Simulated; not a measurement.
# YRbSe2, a composed functional: a self-consistent calculation at fixed positions

Program: an electronic-structure code (development build), plane waves with its own PAW datasets. The cell is a known structure type with other elements put in, then strained and with its atoms displaced. It was generated, and needn't be a real material.

## Input

Lengths are in Å, energies in eV and positions fractional. Keys for the starting density, mixing and convergence are left out.

```yaml
crystal:
  lattice:
    - [4.293748, -0.09305, -0.04578]
    - [-2.227458, 3.786857, 0.048897]
    - [-2.259864, 1.3498, 8.006599]
  atoms:
    - { symbol: "Y", position: [0.495814, 0.521482, 0.503245] }
    - { symbol: Rb, position: [0.01464, 0.006273, 0.972676] }
    - { symbol: Se, position: [0.261537, 0.798018, 0.666844] }
    - { symbol: Se, position: [0.715606, 0.208576, 0.313492] }
kpoints:
  mp_grid: { grid: [5, 5, 3], shift: [0.5, 0.0, 0.0] }
magnetization:
  spin_polarized: false
scf:
  occupations: { method: fermi_dirac }
  lower_state_search: "off"
hamiltonian:
  pseudopotentials: { kind: paw }
  xc:
    exchange: { pbe: { weight: 1.0, kappa: 0.589, mu: 0.1064 } }
    correlation: pbe
basis:
  ecutwfc: 420
```

## Result

- Free energy: -17793.9762 eV per cell, -4448.4941 eV per atom (its zero depends on the PAW datasets)
- Energy extrapolated to zero smearing: -17793.9762 eV per cell
- Valence electrons: 52
- k-points at the start of the run: 38
- Spin: not polarised

Electrons near each atom are the smooth valence density's integral over a sphere (radii in Å: Y 1.40, Rb 1.40, Se 1.40). The spheres may overlap, only waves up to 11 Å⁻¹ are summed, and the values aren't ionic charges.

| Atom | Electrons |
|---|---|
| Y 1 | 8.82 |
| Rb 2 | 7.44 |
| Se 3 | 15.13 |
| Se 4 | 15.04 |

Long-wave Fourier components of the smooth valence density, as its integral over the cell times exp(-iG·r), in electrons:

| h k l | d, Å | Re | Im |
|---|---|---|---|
| 0 0 1 | 7.973 | -15.3 | 0.65 |
| 0 0 2 | 3.987 | -3.40 | -0.31 |
| 1 -1 -1 | 3.760 | 6.76 | -2.10 |
| 0 1 0 | 3.685 | 5.77 | 0.53 |
| 1 0 0 | 3.606 | -4.62 | -0.90 |
| 1 -1 0 | 3.588 | -12.8 | -1.47 |
| 0 1 1 | 3.581 | -12.7 | -1.28 |
| 1 0 -1 | 3.505 | -8.84 | -1.22 |
| 1 -1 -2 | 3.240 | 26.0 | -1.15 |
| 0 1 -1 | 3.151 | 26.4 | -2.92 |
| 1 0 1 | 3.102 | 30.8 | 3.19 |
| 0 1 2 | 2.964 | 11.7 | 3.46 |
| 1 -1 1 | 2.936 | 10.9 | 1.59 |
| 1 0 -2 | 2.920 | 17.3 | -2.99 |

This state isn't known to be the ground state.
